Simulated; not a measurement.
# Pt4In8, r2SCAN: a self-consistent calculation at fixed positions

Program: an electronic-structure code (development build), plane waves with its own PAW datasets. The cell is a known structure type with other elements put in, then strained and with its atoms displaced. It was generated, and needn't be a real material.

## Input

Lengths are in Å, energies in eV and positions fractional. Keys for the starting density, mixing and convergence are left out.

```yaml
crystal:
  lattice:
    - [6.053483, 0.023079, -0.149887]
    - [0.023079, 6.275992, -0.017307]
    - [-0.149887, -0.017307, 6.133887]
  atoms:
    - { symbol: Pt, position: [0.989777, 0.001666, 0.009778] }
    - { symbol: Pt, position: [0.491845, 0.010868, 0.483084] }
    - { symbol: Pt, position: [0.483954, 0.515027, 0.986824] }
    - { symbol: Pt, position: [0.98999, 0.499546, 0.506243] }
    - { symbol: In, position: [0.375311, 0.388377, 0.373736] }
    - { symbol: In, position: [0.122476, 0.613337, 0.905031] }
    - { symbol: In, position: [0.875109, 0.112668, 0.62517] }
    - { symbol: In, position: [0.626467, 0.875192, 0.12144] }
    - { symbol: In, position: [0.618486, 0.628965, 0.60554] }
    - { symbol: In, position: [0.856082, 0.366035, 0.109801] }
    - { symbol: In, position: [0.12582, 0.892399, 0.382658] }
    - { symbol: In, position: [0.375744, 0.109489, 0.879234] }
kpoints:
  mp_grid: { grid: [3, 3, 3], shift: [0.5, 0.0, 0.0] }
magnetization:
  spin_polarized: false
scf:
  occupations: { method: fermi_dirac }
  lower_state_search: "off"
hamiltonian:
  pseudopotentials: { kind: paw }
  xc: r2scan
basis:
  ecutwfc: 500
```

## Result

- Free energy: -95040.5314 eV per cell, -7920.0443 eV per atom (its zero depends on the PAW datasets)
- Energy extrapolated to zero smearing: -95040.4478 eV per cell
- Valence electrons: 176
- k-points at the start of the run: 14
- Spin: not polarised

Electrons near each atom are the smooth valence density's integral over a sphere (radii in Å: Pt 1.40, In 1.40). The spheres may overlap, only waves up to 11 Å⁻¹ are summed, and the values aren't ionic charges.

| Atom | Electrons |
|---|---|
| Pt 1 | 17.50 |
| Pt 2 | 17.50 |
| Pt 3 | 17.52 |
| Pt 4 | 17.31 |
| In 5 | 11.77 |
| In 6 | 11.90 |
| In 7 | 11.79 |
| In 8 | 11.87 |
| In 9 | 11.79 |
| In 10 | 11.79 |
| In 11 | 11.87 |
| In 12 | 11.69 |

Long-wave Fourier components of the smooth valence density, as the integral over the cell of the density times exp(-iG·r), in electrons:

| h k l | d, Å | Re | Im |
|---|---|---|---|
| 0 1 0 | 6.276 | 1.64 | 0.59 |
| 0 0 1 | 6.128 | 1.24 | -2.27 |
| 1 0 0 | 6.048 | -1.14 | 0.35 |
| 1 0 -1 | 4.414 | 1.25 | -1.31 |
| 0 1 -1 | 4.396 | -1.17 | 3.54 |
| 0 1 1 | 4.373 | -0.46 | -1.25 |
| 1 1 0 | 4.371 | 1.79 | -0.94 |
| 1 -1 0 | 4.339 | 0.65 | 2.73 |
| 1 0 1 | 4.203 | 0.78 | 0.40 |
| 1 1 -1 | 3.626 | 24.5 | 2.82 |
| 1 -1 -1 | 3.595 | 22.3 | 4.89 |
| 1 1 1 | 3.494 | 25.4 | 2.08 |
| 1 -1 1 | 3.490 | 20.3 | 5.01 |
| 0 2 0 | 3.138 | 51.0 | -3.87 |

This state isn't known to be the ground state.
